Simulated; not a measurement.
# AlIF, r2SCAN: a self-consistent calculation at fixed positions

Program: an electronic-structure code (development build), plane waves with its own PAW datasets. The system is an isolated atom, molecule or cluster in a periodic box.

## Input

Lengths are in Å, energies in eV and positions fractional. Keys for the starting density, mixing and convergence are left out.

```yaml
crystal:
  lattice:
    - [9.665584, 0.0, 0.0]
    - [0.0, 10.567456, 0.0]
    - [0.0, 0.0, 10.600972]
  atoms:
    - { symbol: Al, position: [0.48903479, 0.549679116, 0.388055947], spin: 1.0 }
    - { symbol: I, position: [0.572066165, 0.597305744, 0.619556172], spin: 0.0 }
    - { symbol: F, position: [0.427933835, 0.402694256, 0.380443828], spin: 0.0 }
kpoints:
  mp_grid: { grid: [1, 1, 1], shift: [0.0, 0.0, 0.0] }
magnetization:
  spin_polarized: true
scf:
  occupations: { method: fermi_dirac, width: 0.0485 }
hamiltonian:
  pseudopotentials: { kind: paw }
  xc: r2scan
basis:
  ecutwfc: 500
```

## Result

- Free energy: -8878.5159 eV per cell, -2959.5053 eV per atom (its zero depends on the PAW datasets)
- Energy extrapolated to zero smearing: -8878.5159 eV per cell
- Valence electrons: 27
- k-points at the start of the run: 1
- Spin: collinear
- Total spin moment of the cell: about 1.0 μB

Electrons near each atom are the smooth valence density's integral over a sphere (radii in Å: Al 1.40, I 1.40, F 0.96). The spheres may overlap, only waves up to 11 Å⁻¹ are summed, and the values aren't ionic charges. The spin moments are the program's own, from other spheres that don't overlap.

| Atom | Electrons | Spin moment, μB |
|---|---|---|
| Al 1 | 2.61 | 0.06 |
| I 2 | 15.07 | 0.12 |
| F 3 | 6.76 | 0.04 |

Long-wave Fourier components of the smooth valence density, as its integral over the cell times exp(-iG·r), in electrons:

| h k l | d, Å | Re | Im |
|---|---|---|---|
| 0 0 1 | 10.601 | -18.9 | 4.87 |
| 0 1 0 | 10.568 | -21.2 | 5.98 |
| 1 0 0 | 9.666 | -23.1 | 3.82 |
| 0 1 1 | 7.484 | 6.47 | -7.74 |
| 0 1 -1 | 7.484 | 23.3 | -0.45 |
| 1 0 1 | 7.142 | 9.42 | -6.64 |
| 1 0 -1 | 7.142 | 22.9 | 1.32 |
| 1 1 0 | 7.132 | 12.6 | -7.88 |
| 1 -1 0 | 7.132 | 23.8 | 2.07 |
| 1 1 1 | 5.918 | 3.70 | 7.09 |
| 1 1 -1 | 5.918 | -21.3 | 3.77 |
| 1 -1 1 | 5.918 | -18.6 | 2.93 |
| 1 -1 -1 | 5.918 | -14.8 | -5.69 |
| 0 0 2 | 5.301 | 1.77 | -6.18 |

This state isn't known to be the ground state.
